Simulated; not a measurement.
# Mo2Rh4Si6, PBE: a self-consistent calculation at fixed positions

Program: an electronic-structure code (development build), plane waves with its own PAW datasets. The cell is a known structure type with other elements put in, then strained and with its atoms displaced. It was generated, and needn't be a real material.

## Input

Lengths are in Å, energies in eV and positions fractional. Keys for the starting density, mixing and convergence are left out.

```yaml
crystal:
  lattice:
    - [3.315897, -0.003036, -0.026946]
    - [-0.007974, 9.342042, 0.055781]
    - [-0.042398, 0.033419, 5.369876]
  atoms:
    - { symbol: Mo, position: [0.98129, 0.591572, 0.051589] }
    - { symbol: Mo, position: [0.014785, 0.382738, 0.509087] }
    - { symbol: Rh, position: [0.482796, 0.038663, 0.966457] }
    - { symbol: Rh, position: [0.521553, 0.967954, 0.530101] }
    - { symbol: Rh, position: [0.045648, 0.298079, 0.011706] }
    - { symbol: Rh, position: [0.926796, 0.711204, 0.528473] }
    - { symbol: Si, position: [0.510485, 0.246883, 0.721922] }
    - { symbol: Si, position: [0.524552, 0.768112, 0.178108] }
    - { symbol: Si, position: [0.512256, 0.45001, 0.210756] }
    - { symbol: Si, position: [0.514106, 0.564702, 0.617184] }
    - { symbol: Si, position: [0.986428, 0.129613, 0.364884] }
    - { symbol: Si, position: [0.001087, 0.864038, 0.860696] }
kpoints:
  mp_grid: { grid: [5, 2, 4], shift: [0.0, 0.0, 0.0] }
magnetization:
  spin_polarized: false
scf:
  occupations: { method: gaussian, width: 0.0102 }
  lower_state_search: "off"
hamiltonian:
  pseudopotentials: { kind: paw }
  xc: pbe
basis:
  ecutwfc: 420
```

## Result

- Free energy: -39340.8254 eV per cell, -3278.4021 eV per atom (its zero depends on the PAW datasets)
- Energy extrapolated to zero smearing: -39340.8251 eV per cell
- Valence electrons: 120
- k-points at the start of the run: 22
- Spin: not polarised

Electrons near each atom are the smooth valence density's integral over a sphere (radii in Å: Mo 1.40, Rh 1.40, Si 1.40). The spheres may overlap, only waves up to 11 Å⁻¹ are summed, and the values aren't ionic charges.

| Atom | Electrons |
|---|---|
| Mo 1 | 13.17 |
| Mo 2 | 13.39 |
| Rh 3 | 16.54 |
| Rh 4 | 16.52 |
| Rh 5 | 16.77 |
| Rh 6 | 16.96 |
| Si 7 | 4.21 |
| Si 8 | 3.85 |
| Si 9 | 4.57 |
| Si 10 | 4.54 |
| Si 11 | 3.62 |
| Si 12 | 3.90 |

Long-wave Fourier components of the smooth valence density, as its integral over the cell times exp(-iG·r), in electrons:

| h k l | d, Å | Re | Im |
|---|---|---|---|
| 0 1 0 | 9.341 | 0.72 | -1.72 |
| 0 0 1 | 5.369 | -1.13 | 3.77 |
| 0 1 1 | 4.680 | -0.95 | -8.76 |
| 0 2 0 | 4.671 | 5.24 | 1.33 |
| 0 1 -1 | 4.631 | -0.10 | -24.8 |
| 0 2 1 | 3.545 | 0.15 | -10.1 |
| 0 2 -1 | 3.503 | 3.39 | -12.4 |
| 1 0 0 | 3.316 | 12.8 | 3.13 |
| 1 -1 0 | 3.126 | -26.4 | 0.85 |
| 1 1 0 | 3.123 | -45.5 | -1.49 |
| 0 3 0 | 3.114 | 36.2 | -0.91 |
| 1 0 -1 | 2.841 | 1.15 | -3.60 |
| 1 0 1 | 2.801 | -0.06 | -13.0 |
| 1 -1 -1 | 2.724 | -5.54 | 4.95 |

This state isn't known to be the ground state.
